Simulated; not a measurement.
# HoSbNi, r2SCAN: a self-consistent calculation at fixed positions

Program: an electronic-structure code (development build), plane waves with its own PAW datasets. The cell is a known structure type with other elements put in, then strained and with its atoms displaced. It was generated, and needn't be a real material.

## Input

Lengths are in Å, energies in eV and positions fractional. Keys for the starting density, mixing and convergence are left out.

```yaml
crystal:
  lattice:
    - [0.005627, 3.212787, 3.318139]
    - [3.28289, 0.063192, 3.260574]
    - [3.273921, 3.146252, 0.072162]
  atoms:
    - { symbol: Ho, position: [0.557965, 0.487484, 0.490201] }
    - { symbol: Sb, position: [0.074197, 0.979294, 0.975808] }
    - { symbol: Ni, position: [0.323735, 0.239944, 0.167259] }
kpoints:
  mp_grid: { grid: [5, 5, 5], shift: [0.5, 0.5, 0.5] }
magnetization:
  spin_polarized: false
scf:
  occupations: { method: fermi_dirac }
  lower_state_search: standard
hamiltonian:
  pseudopotentials: { kind: paw }
  xc: r2scan
basis:
  ecutwfc: 500
```

## Result

- Free energy: -23674.6604 eV per cell, -7891.5535 eV per atom (its zero depends on the PAW datasets)
- Energy extrapolated to zero smearing: -23674.4643 eV per cell
- Valence electrons: 54
- k-points at the start of the run: 63
- Spin: not polarised

Electrons near each atom are the smooth valence density's integral over a sphere (radii in Å: Ho 1.40, Sb 1.40, Ni 1.38). The spheres may overlap, only waves up to 11 Å⁻¹ are summed, and the values aren't ionic charges.

| Atom | Electrons |
|---|---|
| Ho 1 | 18.98 |
| Sb 2 | 13.22 |
| Ni 3 | 17.68 |

Long-wave Fourier components of the smooth valence density, as its integral over the cell times exp(-iG·r), in electrons:

| h k l | d, Å | Re | Im |
|---|---|---|---|
| 1 1 1 | 3.778 | -6.58 | 16.5 |
| 1 0 0 | 3.769 | -11.8 | -12.7 |
| 0 1 0 | 3.678 | -4.03 | -14.7 |
| 0 0 1 | 3.665 | 2.42 | -12.3 |
| 0 1 1 | 3.276 | 11.5 | -3.20 |
| 1 1 0 | 3.251 | 9.57 | -1.61 |
| 1 0 1 | 3.146 | 8.14 | -7.81 |
| 1 2 1 | 2.313 | 29.3 | 0.19 |
| 2 1 1 | 2.308 | 25.6 | -14.2 |
| 1 0 -1 | 2.302 | 22.0 | -18.2 |
| 1 -1 0 | 2.270 | 25.3 | -14.2 |
| 1 1 2 | 2.268 | 26.6 | 4.97 |
| 0 1 -1 | 2.216 | 27.2 | -4.99 |
| 2 2 1 | 1.981 | -5.99 | -8.27 |

This state isn't known to be the ground state.
